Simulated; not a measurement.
# Sc12Sn4B4, a composed functional: a self-consistent calculation at fixed positions

Program: an electronic-structure code (development build), plane waves with its own PAW datasets. The cell is disordered. It was generated, and needn't be a real material.

## Input

Lengths are in Å, energies in eV and positions fractional. Keys for the starting density, mixing and convergence are left out.

```yaml
crystal:
  lattice:
    - [7.164363, -0.122716, 0.468849]
    - [-1.704994, 7.608845, 2.094493]
    - [1.060558, -0.112683, 7.78392]
  atoms:
    - { symbol: Sc, position: [0.146202, 0.455965, 0.748434] }
    - { symbol: Sc, position: [0.783432, 0.788355, 0.108491] }
    - { symbol: Sc, position: [0.446654, 0.528032, 0.959214] }
    - { symbol: Sc, position: [0.204572, 0.802447, 0.122274] }
    - { symbol: Sc, position: [0.68513, 0.390473, 0.214259] }
    - { symbol: Sc, position: [0.294887, 0.124861, 0.275859] }
    - { symbol: Sc, position: [0.670059, 0.025974, 0.459482] }
    - { symbol: Sc, position: [0.595897, 0.001367, 0.86055] }
    - { symbol: Sc, position: [0.274784, 0.47275, 0.354702] }
    - { symbol: Sc, position: [0.453683, 0.271795, 0.625959] }
    - { symbol: Sc, position: [0.927421, 0.609231, 0.487763] }
    - { symbol: Sc, position: [0.264519, 0.847487, 0.709799] }
    - { symbol: Sn, position: [0.542623, 0.655865, 0.51556] }
    - { symbol: Sn, position: [0.731921, 0.363526, 0.826689] }
    - { symbol: Sn, position: [0.022376, 0.162204, 0.610322] }
    - { symbol: Sn, position: [0.859862, 0.815426, 0.731556] }
    - { symbol: B, position: [0.024148, 0.555514, 0.021148] }
    - { symbol: B, position: [0.958624, 0.937521, 0.303083] }
    - { symbol: B, position: [0.231621, 0.114893, 0.958746] }
    - { symbol: B, position: [0.965407, 0.279676, 0.297378] }
kpoints:
  mp_grid: { grid: [3, 3, 3], shift: [0.0, 0.5, 0.5] }
magnetization:
  spin_polarized: false
scf:
  occupations: { method: fermi_dirac }
  lower_state_search: "off"
hamiltonian:
  pseudopotentials: { kind: paw }
  xc: { exchange: { slater: 0.51, b88: 0.49 }, correlation: pbe }
basis:
  ecutwfc: 420
```

## Result

- Free energy: -49562.5626 eV per cell, -2478.1281 eV per atom (its zero depends on the PAW datasets)
- Energy extrapolated to zero smearing: -49562.1924 eV per cell
- Valence electrons: 200
- k-points at the start of the run: 14
- Spin: not polarised

Electrons near each atom are the smooth valence density's integral over a sphere (radii in Å: Sc 1.40, Sn 1.40, B 1.15). The spheres may overlap, only waves up to 11 Å⁻¹ are summed, and the values aren't ionic charges.

| Atom | Electrons |
|---|---|
| Sc 1 | 9.69 |
| Sc 2 | 9.50 |
| Sc 3 | 9.49 |
| Sc 4 | 9.63 |
| Sc 5 | 9.60 |
| Sc 6 | 9.49 |
| Sc 7 | 9.64 |
| Sc 8 | 9.65 |
| Sc 9 | 9.72 |
| Sc 10 | 9.64 |
| Sc 11 | 9.62 |
| Sc 12 | 9.52 |
| Sn 13 | 12.44 |
| Sn 14 | 12.48 |
| Sn 15 | 12.43 |
| Sn 16 | 12.50 |
| B 17 | 2.32 |
| B 18 | 2.38 |
| B 19 | 2.21 |
| B 20 | 2.30 |

Long-wave Fourier components of the smooth valence density, as its integral over the cell times exp(-iG·r), in electrons:

| h k l | d, Å | Re | Im |
|---|---|---|---|
| 0 1 0 | 7.605 | -9.96 | 5.14 |
| 0 0 1 | 7.417 | -18.0 | 21.3 |
| 1 0 0 | 6.786 | -5.85 | 6.83 |
| 0 1 1 | 6.206 | -0.13 | 10.9 |
| 1 -1 0 | 5.896 | 10.7 | -4.43 |
| 1 0 1 | 5.802 | -12.9 | 4.75 |
| 0 1 -1 | 4.715 | -2.88 | 4.51 |
| 1 -1 1 | 4.649 | -17.8 | -19.1 |
| 1 -1 -1 | 4.582 | -1.97 | -7.86 |
| 1 1 1 | 4.577 | 7.61 | 0.66 |
| 1 1 0 | 4.506 | 0.12 | 9.35 |
| 1 0 -1 | 4.469 | 2.96 | -1.12 |
| 0 2 1 | 3.826 | -8.22 | 22.1 |
| 0 2 0 | 3.803 | 0.69 | 9.14 |

This state isn't known to be the ground state.
